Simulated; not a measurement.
# W2Ga4, a composed functional: a self-consistent calculation at fixed positions

Program: an electronic-structure code (development build), plane waves with its own PAW datasets. The cell is a known structure type with other elements put in, at an estimated volume. It was generated, and needn't be a real material.

## Input

Lengths are in Å, energies in eV and positions fractional. Keys for the starting density, mixing and convergence are left out.

```yaml
crystal:
  lattice:
    - [0.0, 4.816257, 0.0]
    - [0.0, -2.408128, 4.443861]
    - [4.187298, 2.408128, 0.0]
  atoms:
    - { symbol: W, position: [0.0, 0.0, 0.0] }
    - { symbol: W, position: [0.25, 0.5, 0.5] }
    - { symbol: Ga, position: [0.67, 0.0, 0.66] }
    - { symbol: Ga, position: [0.33, 0.0, 0.34] }
    - { symbol: Ga, position: [0.58, 0.5, 0.84] }
    - { symbol: Ga, position: [0.92, 0.5, 0.16] }
kpoints:
  mp_grid: { grid: [5, 4, 4], shift: [0.0, 0.5, 0.5] }
magnetization:
  spin_polarized: false
scf:
  occupations: { method: fermi_dirac, width: 0.0157 }
  lower_state_search: "off"
hamiltonian:
  pseudopotentials: { kind: paw }
  xc: { exchange: rpw86, correlation: lda }
basis:
  ecutwfc: 420
```

## Result

- Free energy: -36476.8317 eV per cell, -6079.4720 eV per atom (its zero depends on the PAW datasets)
- Energy extrapolated to zero smearing: -36476.8309 eV per cell
- Valence electrons: 80
- k-points at the start of the run: 40
- Spin: not polarised

Electrons near each atom are the smooth valence density's integral over a sphere (radii in Å: W 1.40, Ga 1.40). The spheres may overlap, only waves up to 11 Å⁻¹ are summed, and the values aren't ionic charges.

| Atom | Electrons |
|---|---|
| W 1 | 12.51 |
| W 2 | 12.51 |
| Ga 3 | 12.50 |
| Ga 4 | 12.50 |
| Ga 5 | 12.50 |
| Ga 6 | 12.50 |

Long-wave Fourier components of the smooth valence density, as its integral over the cell times exp(-iG·r), in electrons:

| h k l | d, Å | Re | Im |
|---|---|---|---|
| 1 -1 0 | 3.779 | -0.61 | -0.61 |
| 1 0 0 | 3.779 | -0.61 | 0.61 |
| 1 0 1 | 3.779 | -0.62 | -0.62 |
| 1 -1 1 | 3.779 | -0.62 | 0.62 |
| 0 1 1 | 3.047 | -4.75 | 0.00 |
| 0 1 -1 | 3.047 | -4.75 | 0.00 |
| 1 -2 0 | 2.416 | -2.28 | 2.28 |
| 1 -2 1 | 2.416 | -2.28 | -2.28 |
| 1 1 0 | 2.416 | -2.27 | -2.27 |
| 1 1 1 | 2.416 | -2.28 | 2.28 |
| 1 0 -1 | 2.331 | 20.7 | 20.7 |
| 1 -1 -1 | 2.331 | 20.7 | -20.7 |
| 1 0 2 | 2.331 | 20.7 | -20.7 |
| 1 -1 2 | 2.331 | 20.7 | 20.7 |

This state isn't known to be the ground state.
